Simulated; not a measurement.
# Pr3, a composed functional: a self-consistent calculation at fixed positions

Program: an electronic-structure code (development build), plane waves with its own PAW datasets. The cell is a crystal's, with a point defect. It was generated, and needn't be a real material.

## Input

Lengths are in Å, energies in eV and positions fractional. Keys for the starting density, mixing and convergence are left out.

```yaml
crystal:
  lattice:
    - [-1.969685, 1.943513, 5.854988]
    - [3.972542, -0.039847, 3.927665]
    - [-0.029096, 3.890185, -0.010751]
  atoms:
    - { symbol: Pr, position: [0.958646, 0.033761, 0.011713] }
    - { symbol: Pr, position: [0.459925, 0.277923, 0.778628] }
    - { symbol: Pr, position: [0.483778, 0.694115, 0.268048] }
kpoints:
  mp_grid: { grid: [3, 4, 5], shift: [0.0, 0.5, 0.5] }
magnetization:
  spin_polarized: false
scf:
  occupations: { method: fermi_dirac }
  lower_state_search: "off"
hamiltonian:
  pseudopotentials: { kind: paw }
  xc:
    exchange: { pbe: { weight: 1.0, kappa: 0.885, mu: 0.2182 } }
    correlation: pbesol
basis:
  ecutwfc: 420
```

## Result

- Free energy: -20835.7397 eV per cell, -6945.2466 eV per atom (its zero depends on the PAW datasets)
- Energy extrapolated to zero smearing: -20835.1360 eV per cell
- Valence electrons: 39
- k-points at the start of the run: 30
- Spin: not polarised

Electrons near each atom are the smooth valence density's integral over a sphere (radii in Å: Pr 1.40). The spheres may overlap, only waves up to 11 Å⁻¹ are summed, and the values aren't ionic charges.

| Atom | Electrons |
|---|---|
| Pr 1 | 10.45 |
| Pr 2 | 10.56 |
| Pr 3 | 10.55 |

Long-wave Fourier components of the smooth valence density, as its integral over the cell times exp(-iG·r), in electrons:

| h k l | d, Å | Re | Im |
|---|---|---|---|
| 1 0 0 | 5.542 | -9.91 | -0.92 |
| 0 1 0 | 5.011 | 4.18 | -2.39 |
| 1 1 0 | 4.965 | 12.6 | 1.37 |
| 1 0 1 | 3.678 | 7.47 | 1.34 |
| 0 0 1 | 3.663 | 7.43 | -0.58 |
| 0 1 -1 | 3.214 | -5.33 | -3.58 |
| 1 1 1 | 3.171 | -5.41 | -1.50 |
| 1 -1 0 | 3.098 | 8.92 | 2.90 |
| 2 1 0 | 3.066 | 4.05 | 1.15 |
| 1 -1 1 | 2.795 | 14.2 | 1.41 |
| 1 2 0 | 2.793 | 13.4 | 2.17 |
| 2 0 0 | 2.771 | 13.5 | 5.84 |
| 1 1 -1 | 2.766 | 13.9 | 4.50 |
| 0 1 1 | 2.753 | 14.1 | -1.95 |

This state isn't known to be the ground state.
